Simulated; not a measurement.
# Fe2Si2Pr, PBE: a self-consistent calculation at fixed positions

Program: an electronic-structure code (development build), plane waves with its own PAW datasets. The cell is a known structure type with other elements put in, then strained and with its atoms displaced. It was generated, and needn't be a real material.

## Input

Lengths are in Å, energies in eV and positions fractional. Keys for the starting density, mixing and convergence are left out.

```yaml
crystal:
  lattice:
    - [0.006013, 4.031424, -0.037474]
    - [4.037119, 0.006013, -0.018927]
    - [2.045928, 2.066954, -5.215902]
  atoms:
    - { symbol: Fe, position: [0.75805, 0.242883, 0.499235] }
    - { symbol: Fe, position: [0.245684, 0.750392, 0.494344] }
    - { symbol: Si, position: [0.370773, 0.364273, 0.260672] }
    - { symbol: Si, position: [0.610567, 0.631502, 0.74765] }
    - { symbol: Pr, position: [0.992368, 0.995873, 0.000805] }
kpoints:
  mp_grid: { grid: [5, 5, 4], shift: [0.0, 0.5, 0.5] }
magnetization:
  spin_polarized: false
scf:
  occupations: { method: fermi_dirac }
  lower_state_search: "off"
hamiltonian:
  pseudopotentials: { kind: paw }
  xc: pbe
basis:
  ecutwfc: 420
```

## Result

- Free energy: -17169.5098 eV per cell, -3433.9020 eV per atom (its zero depends on the PAW datasets)
- Energy extrapolated to zero smearing: -17169.2615 eV per cell
- Valence electrons: 53
- k-points at the start of the run: 50
- Spin: not polarised

Electrons near each atom are the smooth valence density's integral over a sphere (radii in Å: Fe 1.40, Si 1.40, Pr 1.40). The spheres may overlap, only waves up to 11 Å⁻¹ are summed, and the values aren't ionic charges.

| Atom | Electrons |
|---|---|
| Fe 1 | 15.86 |
| Fe 2 | 15.86 |
| Si 3 | 3.66 |
| Si 4 | 3.59 |
| Pr 5 | 10.39 |

Long-wave Fourier components of the smooth valence density, as its integral over the cell times exp(-iG·r), in electrons:

| h k l | d, Å | Re | Im |
|---|---|---|---|
| 0 0 1 | 5.187 | -19.2 | -0.62 |
| 1 0 1 | 3.781 | 3.62 | 0.23 |
| 0 1 1 | 3.774 | 4.57 | 0.18 |
| 0 1 0 | 3.750 | 5.56 | 0.17 |
| 1 0 0 | 3.734 | 5.71 | 0.18 |
| 1 1 1 | 2.857 | -15.3 | -0.21 |
| 1 -1 0 | 2.848 | -15.2 | 0.94 |
| 1 0 2 | 2.649 | 7.15 | 0.22 |
| 0 1 2 | 2.638 | 5.39 | 0.02 |
| 0 1 -1 | 2.614 | 4.65 | 0.18 |
| 1 0 -1 | 2.601 | 4.83 | 0.34 |
| 0 0 2 | 2.593 | 23.7 | 0.88 |
| 1 1 2 | 2.523 | 24.4 | 1.27 |
| 1 -1 1 | 2.504 | 24.1 | -0.20 |

This state isn't known to be the ground state.
